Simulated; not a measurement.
# Ho2O2Br2ScF3, PBE: a self-consistent calculation at fixed positions

Program: an electronic-structure code (development build), plane waves with its own PAW datasets. The cell is a stack of two films. It was generated, and needn't be a real material.

## Input

Lengths are in Å, energies in eV and positions fractional. Keys for the starting density, mixing and convergence are left out.

```yaml
crystal:
  lattice:
    - [4.031815, 0.028279, 0.005039]
    - [-0.013234, -4.072037, 0.022024]
    - [0.014654, -0.063989, 11.674681]
  atoms:
    - { symbol: Ho, position: [0.973804, 0.508157, 0.408913] }
    - { symbol: Ho, position: [0.514228, 0.004416, 0.196622] }
    - { symbol: O, position: [0.996889, 0.047353, 0.293058] }
    - { symbol: O, position: [0.518697, 0.524337, 0.31004] }
    - { symbol: Br, position: [0.009727, 0.532979, 0.082716] }
    - { symbol: Br, position: [0.499727, 0.997541, 0.536046] }
    - { symbol: Sc, position: [0.822971, 0.810222, 0.758378] }
    - { symbol: F, position: [0.108013, 0.297222, 0.672866] }
    - { symbol: F, position: [0.345967, 0.485259, 0.851486] }
    - { symbol: F, position: [0.585859, 0.112227, 0.940609] }
kpoints:
  mp_grid: { grid: [5, 5, 2], shift: [0.0, 0.5, 0.5] }
magnetization:
  spin_polarized: false
scf:
  occupations: { method: fermi_dirac, width: 0.0217 }
  lower_state_search: "off"
hamiltonian:
  pseudopotentials: { kind: paw }
  xc: pbe
basis:
  ecutwfc: 420
```

## Result

- Free energy: -33904.6905 eV per cell, -3390.4690 eV per atom (its zero depends on the PAW datasets)
- Energy extrapolated to zero smearing: -33904.6418 eV per cell
- Valence electrons: 100
- k-points at the start of the run: 25
- Spin: not polarised

Electrons near each atom are the smooth valence density's integral over a sphere (radii in Å: Ho 1.40, O 0.95, Br 1.40, Sc 1.40, F 0.96). The spheres may overlap, only waves up to 11 Å⁻¹ are summed, and the values aren't ionic charges.

| Atom | Electrons |
|---|---|
| Ho 1 | 18.90 |
| Ho 2 | 18.81 |
| O 3 | 5.60 |
| O 4 | 5.61 |
| Br 5 | 6.04 |
| Br 6 | 6.10 |
| Sc 7 | 8.91 |
| F 8 | 6.63 |
| F 9 | 6.55 |
| F 10 | 6.56 |

Long-wave Fourier components of the smooth valence density, as its integral over the cell times exp(-iG·r), in electrons:

| h k l | d, Å | Re | Im |
|---|---|---|---|
| 0 0 1 | 11.674 | -6.77 | -18.5 |
| 0 0 2 | 5.837 | -17.4 | 11.3 |
| 0 1 0 | 4.072 | -0.61 | -2.91 |
| 1 0 0 | 4.032 | -0.82 | 5.37 |
| 0 0 3 | 3.891 | -3.75 | -3.17 |
| 0 1 1 | 3.858 | 13.0 | -6.35 |
| 0 1 -1 | 3.832 | 12.9 | 4.44 |
| 1 0 1 | 3.814 | -15.8 | 5.63 |
| 1 0 -1 | 3.808 | -21.9 | -5.91 |
| 0 1 2 | 3.357 | -15.2 | -26.4 |
| 0 1 -2 | 3.322 | -10.6 | 18.6 |
| 1 0 2 | 3.321 | 3.95 | 8.82 |
| 1 0 -2 | 3.313 | 10.0 | -10.5 |
| 0 0 4 | 2.918 | -3.20 | 16.4 |

This state isn't known to be the ground state.
